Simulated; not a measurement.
# Na4Ag2As2, PBE: a self-consistent calculation at fixed positions

Program: an electronic-structure code (development build), plane waves with its own PAW datasets. The cell is a known structure type with other elements put in, at an estimated volume. It was generated, and needn't be a real material.

## Input

Lengths are in Å, energies in eV and positions fractional. Keys for the starting density, mixing and convergence are left out.

```yaml
crystal:
  lattice:
    - [4.498154, 3.825754, 0.0]
    - [4.498154, -3.825754, 0.0]
    - [0.0, 0.0, -5.58929]
  atoms:
    - { symbol: Na, position: [0.6752, 0.9706, 0.75] }
    - { symbol: Na, position: [0.3248, 0.0294, 0.25] }
    - { symbol: Na, position: [0.9706, 0.6752, 0.25] }
    - { symbol: Na, position: [0.0294, 0.3248, 0.75] }
    - { symbol: Ag, position: [0.5, 0.5, 0.0] }
    - { symbol: Ag, position: [0.5, 0.5, 0.5] }
    - { symbol: As, position: [0.2127, 0.7873, 0.75] }
    - { symbol: As, position: [0.7873, 0.2127, 0.25] }
kpoints:
  mp_grid: { grid: [3, 3, 3], shift: [0.0, 0.0, 0.5] }
magnetization:
  spin_polarized: false
scf:
  occupations: { method: fermi_dirac, width: 0.0252 }
  lower_state_search: "off"
hamiltonian:
  pseudopotentials: { kind: paw }
  xc: pbe
basis:
  ecutwfc: 420
```

## Result

- Free energy: -30842.1908 eV per cell, -3855.2739 eV per atom (its zero depends on the PAW datasets)
- Energy extrapolated to zero smearing: -30842.1908 eV per cell
- Valence electrons: 104
- k-points at the start of the run: 8
- Spin: not polarised

Electrons near each atom are the smooth valence density's integral over a sphere (radii in Å: Na 1.40, Ag 1.40, As 1.40). The spheres may overlap, only waves up to 11 Å⁻¹ are summed, and the values aren't ionic charges.

| Atom | Electrons |
|---|---|
| Na 1 | 8.24 |
| Na 2 | 8.24 |
| Na 3 | 8.24 |
| Na 4 | 8.24 |
| Ag 5 | 18.10 |
| Ag 6 | 18.10 |
| As 7 | 14.00 |
| As 8 | 14.00 |

Long-wave Fourier components of the smooth valence density, as the integral over the cell of the density times exp(-iG·r), in electrons:

| h k l | d, Å | Re | Im |
|---|---|---|---|
| 0 1 0 | 5.829 | -19.0 | 0.00 |
| 1 0 0 | 5.829 | -19.0 | 0.00 |
| 1 1 0 | 4.498 | 37.7 | 0.00 |
| 1 0 1 | 4.034 | 12.7 | 0.00 |
| 1 0 -1 | 4.034 | -12.7 | 0.00 |
| 0 1 1 | 4.034 | -12.7 | 0.00 |
| 0 1 -1 | 4.034 | 12.7 | 0.00 |
| 1 -1 0 | 3.826 | 0.19 | 0.00 |
| 1 -1 1 | 3.157 | -16.5 | 0.00 |
| 1 -1 -1 | 3.157 | 16.5 | 0.00 |
| 0 2 0 | 2.914 | 11.7 | 0.00 |
| 2 0 0 | 2.914 | 11.7 | 0.00 |
| 0 0 2 | 2.795 | -21.0 | 0.00 |
| 1 2 0 | 2.792 | -34.6 | 0.00 |

This state isn't known to be the ground state.
